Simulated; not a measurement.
# C4Ag4S4N4, r2SCAN: a self-consistent calculation at fixed positions

Program: an electronic-structure code (development build), plane waves with its own PAW datasets. The cell is a slab in vacuum. It was generated, and needn't be a real material.

## Input

Lengths are in Å, energies in eV and positions fractional. Keys for the starting density, mixing and convergence are left out.

```yaml
crystal:
  lattice:
    - [6.128915, 0.0, 0.0]
    - [0.593809, -8.395219, 0.0]
    - [0.0, 0.0, 17.705528]
  atoms:
    - { symbol: C, position: [0.636445, 0.896308, 0.19249] }
    - { symbol: C, position: [0.348497, 0.581201, 0.105633] }
    - { symbol: C, position: [0.461329, 0.089826, 0.062911] }
    - { symbol: C, position: [0.748877, 0.401411, 0.148459] }
    - { symbol: Ag, position: [0.869794, 0.5726, 0.312662] }
    - { symbol: Ag, position: [0.972836, 0.899896, 0.045069] }
    - { symbol: Ag, position: [0.352988, 0.383696, 0.281983] }
    - { symbol: Ag, position: [0.12452, 0.085556, 0.211274] }
    - { symbol: S, position: [0.807234, 0.282622, 0.226529] }
    - { symbol: S, position: [0.225221, 0.197119, 0.049152] }
    - { symbol: S, position: [0.281966, 0.694358, 0.030143] }
    - { symbol: S, position: [0.872036, 0.790284, 0.205886] }
    - { symbol: "N", position: [0.448194, 0.93782, 0.207689] }
    - { symbol: "N", position: [0.327044, 0.533969, 0.171795] }
    - { symbol: "N", position: [0.650455, 0.047711, 0.046375] }
    - { symbol: "N", position: [0.770264, 0.442738, 0.082635] }
kpoints:
  mp_grid: { grid: [3, 2, 1], shift: [0.5, 0.0, 0.0] }
magnetization:
  spin_polarized: false
scf:
  occupations: { method: methfessel_paxton, width: 0.0235 }
  lower_state_search: "off"
hamiltonian:
  pseudopotentials: { kind: paw }
  xc: r2scan
basis:
  ecutwfc: 500
```

## Result

- Free energy: -36574.6353 eV per cell, -2285.9147 eV per atom (its zero depends on the PAW datasets)
- Energy extrapolated to zero smearing: -36574.6353 eV per cell
- Valence electrons: 136
- k-points at the start of the run: 4
- Spin: not polarised

Electrons near each atom are the smooth valence density's integral over a sphere (radii in Å: C 1.06, Ag 1.40, S 1.32, N 1.02). The spheres may overlap, only waves up to 11 Å⁻¹ are summed, and the values aren't ionic charges.

| Atom | Electrons |
|---|---|
| C 1 | 4.65 |
| C 2 | 4.48 |
| C 3 | 4.60 |
| C 4 | 4.54 |
| Ag 5 | 17.80 |
| Ag 6 | 17.88 |
| Ag 7 | 17.77 |
| Ag 8 | 17.89 |
| S 9 | 5.48 |
| S 10 | 5.51 |
| S 11 | 5.57 |
| S 12 | 5.58 |
| N 13 | 5.20 |
| N 14 | 5.12 |
| N 15 | 5.18 |
| N 16 | 5.06 |

Long-wave Fourier components of the smooth valence density, as its integral over the cell times exp(-iG·r), in electrons:

| h k l | d, Å | Re | Im |
|---|---|---|---|
| 0 0 1 | 17.706 | 48.8 | -97.1 |
| 0 0 2 | 8.853 | -30.9 | -33.6 |
| 0 1 0 | 8.395 | 0.29 | -3.11 |
| 0 1 1 | 7.586 | 16.1 | 14.7 |
| 0 1 -1 | 7.586 | 33.8 | -4.39 |
| 1 0 0 | 6.114 | 18.8 | -6.65 |
| 0 1 2 | 6.092 | 21.0 | -9.53 |
| 0 1 -2 | 6.092 | 21.1 | 42.2 |
| 0 0 3 | 5.902 | 15.3 | 11.3 |
| 1 0 1 | 5.779 | 2.04 | -15.3 |
| 1 0 -1 | 5.779 | 13.4 | 6.21 |
| 1 1 0 | 5.117 | -1.64 | 7.08 |
| 1 0 2 | 5.031 | -3.39 | 4.27 |
| 1 0 -2 | 5.031 | 7.09 | 8.30 |

This state isn't known to be the ground state.
